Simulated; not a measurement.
# Cd2Ru4, a composed functional: a self-consistent calculation at fixed positions

Program: an electronic-structure code (development build), plane waves with its own PAW datasets. The cell is a known structure type with other elements put in, at an estimated volume. It was generated, and needn't be a real material.

## Input

Lengths are in Å, energies in eV and positions fractional. Keys for the starting density, mixing and convergence are left out.

```yaml
crystal:
  lattice:
    - [0.0, 3.68849947, 3.68849947]
    - [3.68849947, 0.0, 3.68849947]
    - [3.68849947, 3.68849947, 0.0]
  atoms:
    - { symbol: Cd, position: [0.0, 0.0, 0.0] }
    - { symbol: Cd, position: [0.25, 0.25, 0.25] }
    - { symbol: Ru, position: [0.625, 0.625, 0.625] }
    - { symbol: Ru, position: [0.125, 0.625, 0.625] }
    - { symbol: Ru, position: [0.625, 0.625, 0.125] }
    - { symbol: Ru, position: [0.625, 0.125, 0.625] }
kpoints:
  mp_grid: { grid: [4, 4, 4], shift: [0.0, 0.0, 0.0] }
magnetization:
  spin_polarized: false
scf:
  occupations: { method: fermi_dirac }
  lower_state_search: "off"
hamiltonian:
  pseudopotentials: { kind: paw }
  xc: { exchange: { slater: 0.22, pbe: 0.78 }, correlation: lyp }
basis:
  ecutwfc: 420
```

## Result

- Free energy: -39770.3067 eV per cell, -6628.3844 eV per atom (its zero depends on the PAW datasets)
- Energy extrapolated to zero smearing: -39770.1489 eV per cell
- Valence electrons: 104
- k-points at the start of the run: 8
- Spin: not polarised

Electrons near each atom are the smooth valence density's integral over a sphere (radii in Å: Cd 1.40, Ru 1.40). The spheres may overlap, only waves up to 11 Å⁻¹ are summed, and the values aren't ionic charges.

| Atom | Electrons |
|---|---|
| Cd 1 | 18.77 |
| Cd 2 | 18.77 |
| Ru 3 | 15.25 |
| Ru 4 | 15.25 |
| Ru 5 | 15.25 |
| Ru 6 | 15.25 |

Long-wave Fourier components of the smooth valence density, as its integral over the cell times exp(-iG·r), in electrons:

| h k l | d, Å | Re | Im |
|---|---|---|---|
| 0 1 0 | 4.259 | -1.20 | 1.20 |
| 1 0 0 | 4.259 | -1.20 | 1.20 |
| 0 0 1 | 4.259 | -1.20 | 1.20 |
| 1 1 1 | 4.259 | -1.20 | -1.20 |
| 1 -1 0 | 2.608 | 24.1 | 0.00 |
| 0 1 -1 | 2.608 | 24.1 | 0.00 |
| 1 0 -1 | 2.608 | 24.1 | 0.00 |
| 1 1 2 | 2.608 | 24.1 | 0.00 |
| 1 2 1 | 2.608 | 24.1 | 0.00 |
| 2 1 1 | 2.608 | 24.1 | 0.00 |
| 0 2 1 | 2.224 | 20.0 | 20.0 |
| 2 0 1 | 2.224 | 20.0 | 20.0 |
| 0 1 2 | 2.224 | 20.0 | 20.0 |
| 1 0 2 | 2.224 | 20.0 | 20.0 |

This state isn't known to be the ground state.
